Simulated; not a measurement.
# Au8Y4, PBE: a self-consistent calculation at fixed positions

Program: an electronic-structure code (development build), plane waves with its own PAW datasets. The cell is a slab in vacuum. It was generated, and needn't be a real material.

## Input

Lengths are in Å, energies in eV and positions fractional. Keys for the starting density, mixing and convergence are left out.

```yaml
crystal:
  lattice:
    - [4.756387, 0.0, 0.0]
    - [0.082893, 3.040636, 0.0]
    - [0.0, 0.0, 32.00291044]
  atoms:
    - { symbol: Au, position: [0.404528, 0.618489, 0.26560084] }
    - { symbol: Au, position: [0.929526, 0.530589, 0.39108046] }
    - { symbol: Au, position: [0.457126, 0.462881, 0.51552582] }
    - { symbol: Au, position: [0.894875, 0.607266, 0.65834473] }
    - { symbol: Au, position: [0.934309, 0.659416, 0.30970917] }
    - { symbol: Au, position: [0.427815, 0.487253, 0.43871921] }
    - { symbol: Au, position: [0.969137, 0.444941, 0.56018414] }
    - { symbol: Au, position: [0.419707, 0.469232, 0.70079809] }
    - { symbol: "Y", position: [0.42935, 0.968429, 0.34452921] }
    - { symbol: "Y", position: [0.891895, 0.96835, 0.4749421] }
    - { symbol: "Y", position: [0.474, 0.056325, 0.6173741] }
    - { symbol: "Y", position: [0.905177, 0.983915, 0.73439916] }
kpoints:
  mp_grid: { grid: [4, 6, 1], shift: [0.0, 0.5, 0.0] }
magnetization:
  spin_polarized: false
scf:
  occupations: { method: fermi_dirac }
  lower_state_search: "off"
hamiltonian:
  pseudopotentials: { kind: paw }
  xc: pbe
efield:
  axis: 3
  dipole_correction: true
basis:
  ecutwfc: 420
```

## Result

- Free energy: -120593.1795 eV per cell, -10049.4316 eV per atom (its zero depends on the PAW datasets)
- Energy extrapolated to zero smearing: -120593.0440 eV per cell
- Valence electrons: 196
- k-points at the start of the run: 12
- Spin: not polarised

Electrons near each atom are the smooth valence density's integral over a sphere (radii in Å: Au 1.40, Y 1.40). The spheres may overlap, only waves up to 11 Å⁻¹ are summed, and the values aren't ionic charges.

| Atom | Electrons |
|---|---|
| Au 1 | 17.82 |
| Au 2 | 17.95 |
| Au 3 | 18.04 |
| Au 4 | 18.04 |
| Au 5 | 17.97 |
| Au 6 | 18.05 |
| Au 7 | 17.83 |
| Au 8 | 17.97 |
| Y 9 | 9.05 |
| Y 10 | 9.03 |
| Y 11 | 8.97 |
| Y 12 | 9.03 |

Long-wave Fourier components of the smooth valence density, as its integral over the cell times exp(-iG·r), in electrons:

| h k l | d, Å | Re | Im |
|---|---|---|---|
| 0 0 1 | 32.003 | -119 | -5.34 |
| 0 0 2 | 16.002 | -9.00 | 3.80 |
| 0 0 3 | 10.668 | 40.2 | -2.21 |
| 0 0 4 | 8.001 | 13.5 | 6.61 |
| 0 0 5 | 6.401 | -37.5 | -7.19 |
| 0 0 6 | 5.334 | 2.76 | -5.07 |
| 1 0 0 | 4.755 | -1.90 | 2.87 |
| 1 0 1 | 4.703 | -8.90 | -0.99 |
| 1 0 -1 | 4.703 | 7.48 | -7.71 |
| 0 0 7 | 4.572 | 24.0 | 18.6 |
| 1 0 2 | 4.558 | 1.39 | 4.33 |
| 1 0 -2 | 4.558 | -3.57 | 0.46 |
| 1 0 3 | 4.343 | 19.3 | 8.24 |
| 1 0 -3 | 4.343 | 10.9 | 7.18 |

This state isn't known to be the ground state.
